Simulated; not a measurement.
# Y2Si2O7, a composed functional: a self-consistent calculation at fixed positions

Program: an electronic-structure code (development build), plane waves with its own PAW datasets. The cell is strained, with displaced atoms. It was generated, and needn't be a real material.

## Input

Lengths are in Å, energies in eV and positions fractional. Keys for the starting density, mixing and convergence are left out.

```yaml
crystal:
  lattice:
    - [3.538347, 4.56762, -0.088598]
    - [3.27396, -4.36493, -0.087254]
    - [1.069232, 0.028988, -4.721467]
  atoms:
    - { symbol: "Y", position: [0.320793, 0.685608, 0.991889] }
    - { symbol: "Y", position: [0.689416, 0.306972, 0.991393] }
    - { symbol: Si, position: [0.233952, 0.231716, 0.567627] }
    - { symbol: Si, position: [0.782041, 0.771432, 0.408153] }
    - { symbol: O, position: [0.99583, 0.003465, 0.504683] }
    - { symbol: O, position: [0.384597, 0.394022, 0.281377] }
    - { symbol: O, position: [0.636074, 0.63699, 0.730321] }
    - { symbol: O, position: [0.387293, 0.097055, 0.781591] }
    - { symbol: O, position: [0.912946, 0.591642, 0.221699] }
    - { symbol: O, position: [0.627374, 0.922404, 0.214091] }
    - { symbol: O, position: [0.059655, 0.394341, 0.792189] }
kpoints:
  mp_grid: { grid: [4, 4, 4], shift: [0.0, 0.5, 0.5] }
magnetization:
  spin_polarized: false
scf:
  occupations: { method: fermi_dirac, width: 0.0255 }
  lower_state_search: "off"
hamiltonian:
  pseudopotentials: { kind: paw }
  xc: { exchange: rpw86, correlation: pbe }
basis:
  ecutwfc: 420
```

## Result

- Free energy: -13099.0002 eV per cell, -1190.8182 eV per atom (its zero depends on the PAW datasets)
- Energy extrapolated to zero smearing: -13099.0002 eV per cell
- Valence electrons: 72
- k-points at the start of the run: 32
- Spin: not polarised

Electrons near each atom are the smooth valence density's integral over a sphere (radii in Å: Y 1.40, Si 1.40, O 0.95). The spheres may overlap, only waves up to 11 Å⁻¹ are summed, and the values aren't ionic charges.

| Atom | Electrons |
|---|---|
| Y 1 | 9.08 |
| Y 2 | 9.21 |
| Si 3 | 6.54 |
| Si 4 | 6.63 |
| O 5 | 5.90 |
| O 6 | 6.00 |
| O 7 | 5.94 |
| O 8 | 5.84 |
| O 9 | 5.83 |
| O 10 | 5.86 |
| O 11 | 5.77 |

Long-wave Fourier components of the smooth valence density, as the integral over the cell of the density times exp(-iG·r), in electrons:

| h k l | d, Å | Re | Im |
|---|---|---|---|
| 1 0 0 | 5.457 | -6.25 | 2.15 |
| 0 1 0 | 5.163 | -7.43 | -0.48 |
| 0 0 1 | 4.692 | 9.13 | 0.70 |
| 1 -1 0 | 4.460 | 1.83 | 0.77 |
| 1 0 1 | 3.977 | -3.71 | 0.67 |
| 0 1 1 | 3.865 | -3.64 | 0.39 |
| 1 1 0 | 3.299 | -4.56 | -0.19 |
| 1 0 -1 | 3.248 | -13.0 | 0.28 |
| 1 -1 -1 | 3.236 | -18.7 | 1.19 |
| 1 -1 1 | 3.230 | -16.6 | 0.13 |
| 0 1 -1 | 3.180 | -12.7 | -0.66 |
| 1 1 1 | 3.078 | 16.4 | -1.21 |
| 2 -1 0 | 2.772 | 3.29 | -0.24 |
| 2 0 0 | 2.729 | 2.23 | 1.59 |

This state isn't known to be the ground state.
